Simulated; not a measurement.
# SbHoNi, PBE: a self-consistent calculation at fixed positions

Program: an electronic-structure code (development build), plane waves with its own PAW datasets. The cell is a known structure type with other elements put in, at an estimated volume. It was generated, and needn't be a real material.

## Input

Lengths are in Å, energies in eV and positions fractional. Keys for the starting density, mixing and convergence are left out.

```yaml
crystal:
  lattice:
    - [0.0, 3.145572, 3.145572]
    - [3.145572, 0.0, 3.145572]
    - [3.145572, 3.145572, 0.0]
  atoms:
    - { symbol: Sb, position: [0.0, 0.0, 0.0] }
    - { symbol: Ho, position: [0.5, 0.5, 0.5] }
    - { symbol: Ni, position: [0.25, 0.25, 0.25] }
kpoints:
  mp_grid: { grid: [5, 5, 5], shift: [0.0, 0.0, 0.0] }
magnetization:
  spin_polarized: false
scf:
  occupations: { method: fermi_dirac }
  lower_state_search: "off"
hamiltonian:
  pseudopotentials: { kind: paw }
  xc: pbe
basis:
  ecutwfc: 420
```

## Result

- Free energy: -23643.3669 eV per cell, -7881.1223 eV per atom (its zero depends on the PAW datasets)
- Energy extrapolated to zero smearing: -23643.0055 eV per cell
- Valence electrons: 54
- k-points at the start of the run: 10
- Spin: not polarised

Electrons near each atom are the smooth valence density's integral over a sphere (radii in Å: Sb 1.40, Ho 1.40, Ni 1.38). The spheres may overlap, only waves up to 11 Å⁻¹ are summed, and the values aren't ionic charges.

| Atom | Electrons |
|---|---|
| Sb 1 | 13.30 |
| Ho 2 | 19.11 |
| Ni 3 | 17.79 |

Long-wave Fourier components of the smooth valence density, as its integral over the cell times exp(-iG·r), in electrons:

| h k l | d, Å | Re | Im |
|---|---|---|---|
| 0 1 0 | 3.632 | -4.98 | -14.8 |
| 1 0 0 | 3.632 | -4.98 | -14.8 |
| 0 0 1 | 3.632 | -4.98 | -14.8 |
| 1 1 1 | 3.632 | -4.98 | 14.8 |
| 0 1 1 | 3.146 | 9.29 | 0.00 |
| 1 0 1 | 3.146 | 9.29 | 0.00 |
| 1 1 0 | 3.146 | 9.29 | 0.00 |
| 1 -1 0 | 2.224 | 28.5 | 0.00 |
| 0 1 -1 | 2.224 | 28.5 | 0.00 |
| 1 0 -1 | 2.224 | 28.5 | 0.00 |
| 1 2 1 | 2.224 | 28.5 | 0.00 |
| 2 1 1 | 2.224 | 28.5 | 0.00 |
| 1 1 2 | 2.224 | 28.5 | 0.00 |
| 0 2 1 | 1.897 | -3.34 | 9.94 |

This state isn't known to be the ground state.
